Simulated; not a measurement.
# Hg3Mn, a composed functional: a self-consistent calculation at fixed positions

Program: an electronic-structure code (development build), plane waves with its own PAW datasets. The cell is a known structure type with other elements put in, at an estimated volume. It was generated, and needn't be a real material.

## Input

Lengths are in Å, energies in eV and positions fractional. Keys for the starting density, mixing and convergence are left out.

```yaml
crystal:
  lattice:
    - [4.290482, 0.0, 0.0]
    - [0.0, 4.290482, 0.0]
    - [0.0, 0.0, 4.290482]
  atoms:
    - { symbol: Hg, position: [0.0, 0.5, 0.5] }
    - { symbol: Hg, position: [0.5, 0.0, 0.5] }
    - { symbol: Hg, position: [0.5, 0.5, 0.0] }
    - { symbol: Mn, position: [0.0, 0.0, 0.0], spin: 4.5 }
kpoints:
  mp_grid: { grid: [3, 3, 3], shift: [0, 0, 0] }
magnetization:
  spin_polarized: true
scf:
  occupations: { method: fermi_dirac }
hamiltonian:
  pseudopotentials: { kind: paw }
  xc:
    exchange: pbe
    correlation: pbe
    exx: { coeff: 0.187, omega: 0.236 }
basis:
  ecutwfc: 420
```

## Result

The hybrid ran on the mesh above. Its free energy and density were then corrected to a 4×4×4 mesh, by adding the change that a PBE run showed between the two meshes.

- Free energy: -45345.2326 eV per cell, -11336.3081 eV per atom (its zero depends on the PAW datasets)
- Valence electrons: 75
- k-points at the start of the run: 4
- Spin: collinear
- Total spin moment of the cell: about 4.5 μB

Electrons near each atom are the smooth valence density's integral over a sphere (radii in Å: Hg 1.40, Mn 1.40). The spheres may overlap, only waves up to 11 Å⁻¹ are summed, and the values aren't ionic charges. The spin moments are the program's own, from other spheres that don't overlap.

| Atom | Electrons | Spin moment, μB |
|---|---|---|
| Hg 1 | 18.67 | -0.07 |
| Hg 2 | 18.67 | -0.07 |
| Hg 3 | 18.67 | -0.07 |
| Mn 4 | 13.84 | 4.37 |

Long-wave Fourier components of the smooth valence density, as its integral over the cell times exp(-iG·r), in electrons:

| h k l | d, Å | Re | Im |
|---|---|---|---|
| 0 0 1 | 4.290 | -3.47 | 0.00 |
| 0 1 0 | 4.290 | -3.47 | 0.00 |
| 1 0 0 | 4.290 | -3.47 | 0.00 |
| 0 1 1 | 3.034 | -2.29 | 0.00 |
| 0 1 -1 | 3.034 | -2.29 | 0.00 |
| 1 0 1 | 3.034 | -2.29 | 0.00 |
| 1 0 -1 | 3.034 | -2.29 | 0.00 |
| 1 1 0 | 3.034 | -2.29 | 0.00 |
| 1 -1 0 | 3.034 | -2.29 | 0.00 |
| 1 1 1 | 2.477 | 40.1 | 0.00 |
| 1 1 -1 | 2.477 | 40.1 | 0.00 |
| 1 -1 1 | 2.477 | 40.1 | 0.00 |
| 1 -1 -1 | 2.477 | 40.1 | 0.00 |
| 0 0 2 | 2.145 | 33.9 | 0.00 |

This state isn't known to be the ground state.
